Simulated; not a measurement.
# LiAlO2GaHGeCa, r2SCAN: a self-consistent calculation at fixed positions

Program: an electronic-structure code (development build), plane waves with its own PAW datasets. The cell is a stack of two films. It was generated, and needn't be a real material.

## Input

Lengths are in Å, energies in eV and positions fractional. Keys for the starting density, mixing and convergence are left out.

```yaml
crystal:
  lattice:
    - [3.560517, -0.051897, -0.007399]
    - [1.735312, 3.133823, -0.028723]
    - [-0.022329, -0.087192, 10.283599]
  atoms:
    - { symbol: Li, position: [0.599918, 0.256921, 0.042104] }
    - { symbol: Al, position: [0.933696, 0.611877, 0.187115] }
    - { symbol: O, position: [0.598583, 0.278547, 0.253414] }
    - { symbol: O, position: [0.290229, 0.935814, 0.117351] }
    - { symbol: Ga, position: [0.113686, 0.551095, 0.550688] }
    - { symbol: H, position: [0.094694, 0.55969, 0.787011] }
    - { symbol: Ge, position: [0.780329, 0.227718, 0.45847] }
    - { symbol: Ca, position: [0.452728, 0.887679, 0.829584] }
kpoints:
  mp_grid: { grid: [6, 6, 2], shift: [0.0, 0.5, 0.5] }
magnetization:
  spin_polarized: false
scf:
  occupations: { method: gaussian, width: 0.1106 }
  lower_state_search: "off"
hamiltonian:
  pseudopotentials: { kind: paw }
  xc: r2scan
basis:
  ecutwfc: 500
```

## Result

- Free energy: -11813.0701 eV per cell, -1476.6338 eV per atom (its zero depends on the PAW datasets)
- Energy extrapolated to zero smearing: -11813.0530 eV per cell
- Valence electrons: 56
- k-points at the start of the run: 36
- Spin: not polarised

Electrons near each atom are the smooth valence density's integral over a sphere (radii in Å: Li 1.40, Al 1.40, O 0.95, Ga 1.40, H 0.66, Ge 1.40, Ca 1.40). The spheres may overlap, only waves up to 11 Å⁻¹ are summed, and the values aren't ionic charges.

| Atom | Electrons |
|---|---|
| Li 1 | 3.09 |
| Al 2 | 1.97 |
| O 3 | 5.64 |
| O 4 | 5.63 |
| Ga 5 | 12.42 |
| H 6 | 0.68 |
| Ge 7 | 13.22 |
| Ca 8 | 8.53 |

Long-wave Fourier components of the smooth valence density, as its integral over the cell times exp(-iG·r), in electrons:

| h k l | d, Å | Re | Im |
|---|---|---|---|
| 0 0 1 | 10.283 | -12.3 | -3.33 |
| 0 0 2 | 5.141 | 10.6 | -1.34 |
| 0 0 3 | 3.428 | -21.7 | -0.63 |
| 0 1 0 | 3.159 | -0.83 | -7.07 |
| 1 0 0 | 3.140 | -1.96 | 0.83 |
| 1 1 0 | 3.063 | 6.19 | 3.48 |
| 0 1 -1 | 3.033 | 22.1 | 9.93 |
| 1 0 1 | 3.007 | -6.47 | -4.45 |
| 0 1 1 | 3.005 | 1.27 | 6.31 |
| 1 0 -1 | 3.000 | -19.0 | -8.80 |
| 1 1 -1 | 2.946 | -6.49 | -0.27 |
| 1 1 1 | 2.926 | -3.54 | -21.4 |
| 0 1 -2 | 2.711 | -9.90 | -9.61 |
| 1 0 2 | 2.685 | 1.11 | -2.85 |

This state isn't known to be the ground state.
